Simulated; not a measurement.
# SbFe2Li3O6, BLYP: a self-consistent calculation at fixed positions

Program: an electronic-structure code (development build), plane waves with its own PAW datasets. The cell is a known structure type with other elements put in, at an estimated volume. It was generated, and needn't be a real material.

## Input

Lengths are in Å, energies in eV and positions fractional. Keys for the starting density, mixing and convergence are left out.

```yaml
crystal:
  lattice:
    - [2.62060099, 4.5344255, 0.0]
    - [2.62060099, -4.5344255, 0.0]
    - [1.75783759, 0.0, -4.91078928]
  atoms:
    - { symbol: Sb, position: [0.0, 0.0, 0.0], spin: 0.0 }
    - { symbol: Fe, position: [0.3337, 0.6663, 0.0], spin: 4.0 }
    - { symbol: Fe, position: [0.6663, 0.3337, 0.0], spin: 4.0 }
    - { symbol: Li, position: [0.164, 0.836, 0.5], spin: 0.0 }
    - { symbol: Li, position: [0.836, 0.164, 0.5], spin: 0.0 }
    - { symbol: Li, position: [0.5, 0.5, 0.5], spin: 0.0 }
    - { symbol: O, position: [0.7632, 0.7632, 0.771], spin: 0.0 }
    - { symbol: O, position: [0.2368, 0.2368, 0.229], spin: 0.0 }
    - { symbol: O, position: [0.4083, 0.0873, 0.7717], spin: 0.0 }
    - { symbol: O, position: [0.9127, 0.5917, 0.2283], spin: 0.0 }
    - { symbol: O, position: [0.5917, 0.9127, 0.2283], spin: 0.0 }
    - { symbol: O, position: [0.0873, 0.4083, 0.7717], spin: 0.0 }
kpoints:
  mp_grid: { grid: [4, 4, 4], shift: [0.0, 0.0, 0.0] }
magnetization:
  spin_polarized: true
scf:
  occupations: { method: fermi_dirac }
hamiltonian:
  pseudopotentials: { kind: paw }
  xc: blyp
basis:
  ecutwfc: 420
```

## Result

- Free energy: -19512.2279 eV per cell, -1626.0190 eV per atom (its zero depends on the PAW datasets)
- Energy extrapolated to zero smearing: -19512.1543 eV per cell
- Valence electrons: 92
- k-points at the start of the run: 24
- Spin: collinear
- Total spin moment of the cell: about 8.0 μB

Electrons near each atom are the smooth valence density's integral over a sphere (radii in Å: Sb 1.40, Fe 1.40, Li 1.40, O 0.95). The spheres may overlap, only waves up to 11 Å⁻¹ are summed, and the values aren't ionic charges. The spin moments are the program's own, from other spheres that don't overlap.

| Atom | Electrons | Spin moment, μB |
|---|---|---|
| Sb 1 | 13.84 | -0.01 |
| Fe 2 | 15.72 | 3.34 |
| Fe 3 | 15.72 | 3.34 |
| Li 4 | 3.05 | 0.01 |
| Li 5 | 3.05 | 0.01 |
| Li 6 | 3.09 | 0.01 |
| O 7 | 5.76 | 0.12 |
| O 8 | 5.76 | 0.12 |
| O 9 | 5.75 | 0.12 |
| O 10 | 5.75 | 0.12 |
| O 11 | 5.75 | 0.12 |
| O 12 | 5.75 | 0.12 |

Long-wave Fourier components of the smooth valence density, as its integral over the cell times exp(-iG·r), in electrons:

| h k l | d, Å | Re | Im |
|---|---|---|---|
| 0 0 1 | 4.911 | 36.5 | 0.00 |
| 1 -1 0 | 4.534 | -0.45 | 0.00 |
| 0 1 0 | 4.335 | -1.19 | 0.00 |
| 1 0 0 | 4.335 | -1.19 | 0.00 |
| 0 1 1 | 3.867 | -1.67 | 0.00 |
| 1 0 1 | 3.867 | -1.67 | 0.00 |
| 1 -1 1 | 3.331 | -2.45 | 0.00 |
| 1 -1 -1 | 3.331 | -2.45 | 0.00 |
| 0 1 -1 | 2.857 | -3.27 | 0.00 |
| 1 0 -1 | 2.857 | -3.27 | 0.00 |
| 1 1 1 | 2.581 | 19.2 | 0.00 |
| 1 -2 0 | 2.578 | 23.8 | 0.00 |
| 2 -1 0 | 2.578 | 23.8 | 0.00 |
| 0 1 2 | 2.473 | -3.23 | 0.00 |

This state isn't known to be the ground state.
